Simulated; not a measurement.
# SeNi2Ge2, HSE06: a self-consistent calculation at fixed positions

Program: an electronic-structure code (development build), plane waves with its own PAW datasets. The cell is a known structure type with other elements put in, then strained and with its atoms displaced. It was generated, and needn't be a real material.

## Input

Lengths are in Å, energies in eV and positions fractional. Keys for the starting density, mixing and convergence are left out.

```yaml
crystal:
  lattice:
    - [-0.067344, 4.022124, 0.068546]
    - [4.147079, -0.067344, -0.029317]
    - [2.073997, 1.897593, -4.807224]
  atoms:
    - { symbol: Se, position: [0.986777, 0.971786, 0.017118] }
    - { symbol: Ni, position: [0.755876, 0.267441, 0.526218], spin: 2.0 }
    - { symbol: Ni, position: [0.240152, 0.760401, 0.480986], spin: 2.0 }
    - { symbol: Ge, position: [0.392804, 0.352777, 0.260388] }
    - { symbol: Ge, position: [0.658566, 0.638531, 0.717044] }
kpoints:
  mp_grid: { grid: [3, 3, 2], shift: [0, 0, 0] }
magnetization:
  spin_polarized: true
scf:
  occupations: { method: fermi_dirac }
hamiltonian:
  pseudopotentials: { kind: paw }
  xc: hse06
basis:
  ecutwfc: 420
```

## Result

The hybrid ran on the mesh above. Its free energy and density were then corrected to a 5×5×4 mesh, by adding the change that a PBE run showed between the two meshes.

- Free energy: -25736.4587 eV per cell, -5147.2917 eV per atom (its zero depends on the PAW datasets)
- Valence electrons: 80
- k-points at the start of the run: 10
- Spin: collinear, with every site's spin moment under 0.01 μB

Electrons near each atom are the smooth valence density's integral over a sphere (radii in Å: Se 1.40, Ni 1.38, Ge 1.40). The spheres may overlap, only waves up to 11 Å⁻¹ are summed, and the values aren't ionic charges.

| Atom | Electrons |
|---|---|
| Se 1 | 14.76 |
| Ni 2 | 17.90 |
| Ni 3 | 17.90 |
| Ge 4 | 13.05 |
| Ge 5 | 13.24 |

Long-wave Fourier components of the smooth valence density, as its integral over the cell times exp(-iG·r), in electrons:

| h k l | d, Å | Re | Im |
|---|---|---|---|
| 0 0 1 | 4.824 | -21.4 | -0.94 |
| 0 1 1 | 3.827 | 2.34 | -1.16 |
| 0 1 0 | 3.790 | -2.00 | 1.87 |
| 1 0 0 | 3.755 | -0.54 | 3.36 |
| 1 0 1 | 3.667 | -7.17 | 0.98 |
| 1 -1 0 | 2.934 | 2.34 | -7.32 |
| 1 1 1 | 2.839 | 3.04 | 2.97 |
| 0 1 2 | 2.558 | 16.1 | 3.04 |
| 1 0 -1 | 2.553 | 25.7 | -1.41 |
| 1 -1 -1 | 2.545 | 33.0 | 3.56 |
| 0 1 -1 | 2.525 | 21.1 | 2.26 |
| 1 0 2 | 2.471 | 31.8 | -1.79 |
| 1 -1 1 | 2.470 | 30.0 | 0.45 |
| 1 1 0 | 2.463 | 30.7 | 0.95 |

This state isn't known to be the ground state.
